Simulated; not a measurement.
# Ba5Cd2Sb4O2, r2SCAN: a self-consistent calculation at fixed positions

Program: an electronic-structure code (development build), plane waves with its own PAW datasets. The cell is strained, with displaced atoms. It was generated, and needn't be a real material.

## Input

Lengths are in Å, energies in eV and positions fractional. Keys for the starting density, mixing and convergence are left out.

```yaml
crystal:
  lattice:
    - [-0.000262, 5.129655, 0.023609]
    - [8.391704, -2.565287, -0.032214]
    - [-0.31465, 2.521652, -8.902483]
  atoms:
    - { symbol: Ba, position: [0.04093, 0.354834, 0.294895] }
    - { symbol: Ba, position: [0.972052, 0.648451, 0.699516] }
    - { symbol: Ba, position: [0.295001, 0.952004, 0.345679] }
    - { symbol: Ba, position: [0.701963, 0.050942, 0.647069] }
    - { symbol: Ba, position: [0.002052, 0.997247, 0.999041] }
    - { symbol: Cd, position: [0.259424, 0.404174, 0.87817] }
    - { symbol: Cd, position: [0.74388, 0.596551, 0.124552] }
    - { symbol: Sb, position: [0.355012, 0.714919, 0.99004] }
    - { symbol: Sb, position: [0.628937, 0.280479, 0.009107] }
    - { symbol: Sb, position: [0.383905, 0.351372, 0.568314] }
    - { symbol: Sb, position: [0.607899, 0.643394, 0.434086] }
    - { symbol: O, position: [0.130628, 0.948262, 0.689192] }
    - { symbol: O, position: [0.874553, 0.05302, 0.315206] }
kpoints:
  mp_grid: { grid: [4, 2, 2], shift: [0.0, 0.5, 0.5] }
magnetization:
  spin_polarized: false
scf:
  occupations: { method: fermi_dirac }
  lower_state_search: "off"
hamiltonian:
  pseudopotentials: { kind: paw }
  xc: r2scan
basis:
  ecutwfc: 500
```

## Result

- Free energy: -73506.8272 eV per cell, -5654.3713 eV per atom (its zero depends on the PAW datasets)
- Energy extrapolated to zero smearing: -73506.8116 eV per cell
- Valence electrons: 162
- k-points at the start of the run: 8
- Spin: not polarised

Electrons near each atom are the smooth valence density's integral over a sphere (radii in Å: Ba 1.40, Cd 1.40, Sb 1.40, O 0.95). The spheres may overlap, only waves up to 11 Å⁻¹ are summed, and the values aren't ionic charges.

| Atom | Electrons |
|---|---|
| Ba 1 | 7.39 |
| Ba 2 | 7.40 |
| Ba 3 | 7.35 |
| Ba 4 | 7.35 |
| Ba 5 | 7.38 |
| Cd 6 | 18.78 |
| Cd 7 | 18.78 |
| Sb 8 | 13.23 |
| Sb 9 | 13.22 |
| Sb 10 | 13.23 |
| Sb 11 | 13.24 |
| O 12 | 5.59 |
| O 13 | 5.59 |

Long-wave Fourier components of the smooth valence density, as its integral over the cell times exp(-iG·r), in electrons:

| h k l | d, Å | Re | Im |
|---|---|---|---|
| 0 0 1 | 8.915 | 18.4 | -0.16 |
| 0 1 0 | 8.387 | -28.1 | -0.24 |
| 0 1 -1 | 6.211 | -24.6 | -0.06 |
| 0 1 1 | 6.011 | -4.22 | 0.35 |
| 1 0 0 | 4.752 | -13.0 | -1.98 |
| 1 -1 1 | 4.731 | -17.1 | -1.27 |
| 1 -1 0 | 4.729 | 27.8 | -0.69 |
| 1 0 1 | 4.707 | 27.6 | -1.05 |
| 0 0 2 | 4.457 | 24.0 | -0.35 |
| 0 2 0 | 4.194 | 4.65 | -0.83 |
| 0 1 -2 | 3.991 | -20.0 | -0.38 |
| 0 1 2 | 3.884 | -7.23 | -0.18 |
| 0 2 -1 | 3.844 | 11.7 | 1.00 |
| 1 0 -1 | 3.818 | -24.8 | -0.53 |

This state isn't known to be the ground state.
